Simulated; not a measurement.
# Eu2Si2K2S8Se, PBE: a self-consistent calculation at fixed positions

Program: an electronic-structure code (development build), plane waves with its own PAW datasets. The cell is a crystal's, with a point defect. It was generated, and needn't be a real material.

## Input

Lengths are in Å, energies in eV and positions fractional. Keys for the starting density, mixing and convergence are left out.

```yaml
crystal:
  lattice:
    - [6.584664, 0.063443, 0.057814]
    - [0.064983, 6.914318, 0.00869]
    - [-2.614255, -0.015129, 8.316702]
  atoms:
    - { symbol: Eu, position: [0.273931, 0.218632, 0.438235] }
    - { symbol: Eu, position: [0.723318, 0.702611, 0.541996] }
    - { symbol: Si, position: [0.729382, 0.186538, 0.323718] }
    - { symbol: Si, position: [0.285741, 0.670136, 0.684596] }
    - { symbol: K, position: [0.234421, 0.188414, 0.927736] }
    - { symbol: K, position: [0.771005, 0.704374, 0.072733] }
    - { symbol: S, position: [0.492662, 0.939444, 0.707123] }
    - { symbol: S, position: [0.502561, 0.430111, 0.286393] }
    - { symbol: S, position: [0.530864, 0.429464, 0.719033] }
    - { symbol: S, position: [0.488551, 0.940655, 0.262683] }
    - { symbol: S, position: [0.907756, 0.179863, 0.163537] }
    - { symbol: S, position: [0.085613, 0.681833, 0.835835] }
    - { symbol: S, position: [0.077514, 0.630127, 0.435943] }
    - { symbol: S, position: [0.911121, 0.139015, 0.575871] }
    - { symbol: Se, position: [0.241307, 0.758613, 0.120175] }
kpoints:
  mp_grid: { grid: [3, 3, 2], shift: [0.5, 0.5, 0.5] }
magnetization:
  spin_polarized: false
scf:
  occupations: { method: fermi_dirac }
  lower_state_search: "off"
hamiltonian:
  pseudopotentials: { kind: paw }
  xc: pbe
basis:
  ecutwfc: 420
```

## Result

- Free energy: -34568.4499 eV per cell, -2304.5633 eV per atom (its zero depends on the PAW datasets)
- Energy extrapolated to zero smearing: -34567.5565 eV per cell
- Valence electrons: 124
- k-points at the start of the run: 9
- Spin: not polarised

Electrons near each atom are the smooth valence density's integral over a sphere (radii in Å: Eu 1.40, Si 1.40, K 1.40, S 1.32, Se 1.40). The spheres may overlap, only waves up to 11 Å⁻¹ are summed, and the values aren't ionic charges.

| Atom | Electrons |
|---|---|
| Eu 1 | 14.66 |
| Eu 2 | 14.67 |
| Si 3 | 3.86 |
| Si 4 | 3.71 |
| K 5 | 7.81 |
| K 6 | 7.83 |
| S 7 | 5.31 |
| S 8 | 5.43 |
| S 9 | 5.32 |
| S 10 | 5.55 |
| S 11 | 5.43 |
| S 12 | 5.43 |
| S 13 | 5.36 |
| S 14 | 5.32 |
| Se 15 | 15.12 |

Long-wave Fourier components of the smooth valence density, as its integral over the cell times exp(-iG·r), in electrons:

| h k l | d, Å | Re | Im |
|---|---|---|---|
| 0 0 1 | 8.339 | -14.9 | -11.8 |
| 0 1 0 | 6.913 | -0.09 | 13.6 |
| 1 0 0 | 6.298 | -5.82 | -13.4 |
| 1 0 -1 | 5.925 | 12.9 | -10.9 |
| 0 1 1 | 5.328 | 1.78 | 7.20 |
| 0 1 -1 | 5.316 | 4.63 | 13.9 |
| 1 1 0 | 4.700 | -11.9 | -4.70 |
| 1 -1 0 | 4.613 | 11.9 | -7.16 |
| 1 1 -1 | 4.535 | 18.8 | 6.90 |
| 1 -1 -1 | 4.463 | -19.4 | -8.82 |
| 1 0 1 | 4.442 | -0.10 | -10.7 |
| 0 0 2 | 4.170 | 12.0 | -12.0 |
| 1 0 -2 | 4.065 | -1.70 | 0.71 |
| 1 1 1 | 3.762 | 17.5 | -6.29 |

This state isn't known to be the ground state.
